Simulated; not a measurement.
# Ga3SYZn, PBE: a self-consistent calculation at fixed positions

Program: an electronic-structure code (development build), plane waves with its own PAW datasets. The cell is a crystal's, with a point defect. It was generated, and needn't be a real material.

## Input

Lengths are in Å, energies in eV and positions fractional. Keys for the starting density, mixing and convergence are left out.

```yaml
crystal:
  lattice:
    - [4.429419, 0.010372, -0.003676]
    - [-2.205727, 3.879484, 0.063968]
    - [-0.005852, 0.1142, 6.755273]
  atoms:
    - { symbol: Ga, position: [0.607828, 0.345139, 0.245318] }
    - { symbol: S, position: [0.659921, 0.340606, 0.789892] }
    - { symbol: Ga, position: [0.326441, 0.63469, 0.352867] }
    - { symbol: Ga, position: [0.303422, 0.668633, 0.650877] }
    - { symbol: "Y", position: [0.981942, 0.994192, 0.032284] }
    - { symbol: Zn, position: [0.948026, 0.929703, 0.511536] }
kpoints:
  mp_grid: { grid: [5, 5, 3], shift: [0.5, 0.5, 0.5] }
magnetization:
  spin_polarized: false
scf:
  occupations: { method: fermi_dirac }
  lower_state_search: "off"
hamiltonian:
  pseudopotentials: { kind: paw }
  xc: pbe
basis:
  ecutwfc: 420
```

## Result

- Free energy: -19418.8349 eV per cell, -3236.4725 eV per atom (its zero depends on the PAW datasets)
- Energy extrapolated to zero smearing: -19418.7835 eV per cell
- Valence electrons: 68
- k-points at the start of the run: 38
- Spin: not polarised

Electrons near each atom are the smooth valence density's integral over a sphere (radii in Å: Ga 1.40, S 1.32, Y 1.40, Zn 1.40). The spheres may overlap, only waves up to 11 Å⁻¹ are summed, and the values aren't ionic charges.

| Atom | Electrons |
|---|---|
| Ga 1 | 12.12 |
| S 2 | 5.22 |
| Ga 3 | 12.53 |
| Ga 4 | 12.35 |
| Y 5 | 8.82 |
| Zn 6 | 11.25 |

Long-wave Fourier components of the smooth valence density, as its integral over the cell times exp(-iG·r), in electrons:

| h k l | d, Å | Re | Im |
|---|---|---|---|
| 0 0 1 | 6.753 | -14.5 | -7.88 |
| 0 1 0 | 3.883 | -4.28 | 9.36 |
| 1 0 0 | 3.855 | -2.44 | -5.42 |
| 1 -1 0 | 3.840 | 3.27 | 3.12 |
| 0 1 1 | 3.415 | -2.95 | -9.39 |
| 0 0 2 | 3.376 | -3.86 | -2.60 |
| 1 0 1 | 3.370 | 5.07 | 15.4 |
| 1 -1 -1 | 3.364 | 7.63 | -5.72 |
| 1 0 -1 | 3.327 | -2.83 | 2.78 |
| 0 1 -1 | 3.319 | 10.3 | -18.2 |
| 1 -1 1 | 3.313 | -3.08 | -12.5 |
| 0 1 2 | 2.590 | 20.9 | 3.35 |
| 1 0 2 | 2.559 | 20.0 | -3.13 |
| 1 -1 -2 | 2.558 | 16.6 | 5.88 |

This state isn't known to be the ground state.
